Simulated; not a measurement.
# Cr8Ti4, a composed functional: a self-consistent calculation at fixed positions

Program: an electronic-structure code (development build), plane waves with its own PAW datasets. The cell matches entry 1525361 of the Crystallography Open Database, at 1.023 times its volume per atom.

## Input

Lengths are in Å, energies in eV and positions fractional. Keys for the starting density, mixing and convergence are left out.

```yaml
crystal:
  lattice:
    - [4.968821, 0.0, 0.0]
    - [-2.48441, 4.303128, 0.0]
    - [0.0, 0.0, 8.064763]
  atoms:
    - { symbol: Cr, position: [0.833, 0.666, 0.25] }
    - { symbol: Cr, position: [0.167, 0.833, 0.75] }
    - { symbol: Cr, position: [0.334, 0.167, 0.25] }
    - { symbol: Cr, position: [0.167, 0.334, 0.75] }
    - { symbol: Cr, position: [0.833, 0.167, 0.25] }
    - { symbol: Cr, position: [0.666, 0.833, 0.75] }
    - { symbol: Cr, position: [0.0, 0.0, 0.0] }
    - { symbol: Cr, position: [0.0, 0.0, 0.5] }
    - { symbol: Ti, position: [0.3333, 0.6667, 0.0625] }
    - { symbol: Ti, position: [0.6666, 0.3333, 0.5625] }
    - { symbol: Ti, position: [0.3333, 0.6667, 0.4375] }
    - { symbol: Ti, position: [0.6667, 0.3334, 0.9375] }
kpoints:
  mp_grid: { grid: [4, 4, 3], shift: [0.0, 0.0, 0.0] }
magnetization:
  spin_polarized: false
scf:
  occupations: { method: fermi_dirac, width: 0.0272 }
  lower_state_search: "off"
hamiltonian:
  pseudopotentials: { kind: paw }
  xc:
    exchange: { pbe: { weight: 1.0, kappa: 0.955, mu: 0.1667 } }
    correlation: lda
basis:
  ecutwfc: 420
```

## Result

- Free energy: -37120.6059 eV per cell, -3093.3838 eV per atom (its zero depends on the PAW datasets)
- Energy extrapolated to zero smearing: -37120.5884 eV per cell
- Valence electrons: 160
- k-points at the start of the run: 17
- Spin: not polarised

Electrons near each atom are the smooth valence density's integral over a sphere (radii in Å: Cr 1.40, Ti 1.40). The spheres may overlap, only waves up to 11 Å⁻¹ are summed, and the values aren't ionic charges.

| Atom | Electrons |
|---|---|
| Cr 1 | 13.77 |
| Cr 2 | 13.77 |
| Cr 3 | 13.77 |
| Cr 4 | 13.77 |
| Cr 5 | 13.77 |
| Cr 6 | 13.77 |
| Cr 7 | 13.78 |
| Cr 8 | 13.78 |
| Ti 9 | 10.86 |
| Ti 10 | 10.86 |
| Ti 11 | 10.86 |
| Ti 12 | 10.86 |

Long-wave Fourier components of the smooth valence density, as its integral over the cell times exp(-iG·r), in electrons:

| h k l | d, Å | Re | Im |
|---|---|---|---|
| 0 1 0 | 4.303 | 15.6 | 0.00 |
| 1 0 0 | 4.303 | 15.6 | 0.00 |
| 1 -1 0 | 4.303 | 15.6 | -0.01 |
| 0 0 2 | 4.032 | -19.2 | 0.00 |
| 0 1 1 | 3.796 | -7.36 | 0.00 |
| 0 1 -1 | 3.796 | 7.35 | 0.00 |
| 1 0 1 | 3.796 | 7.36 | 0.00 |
| 1 0 -1 | 3.796 | -7.35 | 0.00 |
| 1 -1 1 | 3.796 | -7.36 | 0.00 |
| 1 -1 -1 | 3.796 | 7.36 | 0.00 |
| 0 1 2 | 2.942 | -0.71 | 0.00 |
| 0 1 -2 | 2.942 | -0.71 | 0.00 |
| 1 0 2 | 2.942 | -0.71 | 0.00 |
| 1 0 -2 | 2.942 | -0.71 | 0.00 |

This state isn't known to be the ground state.
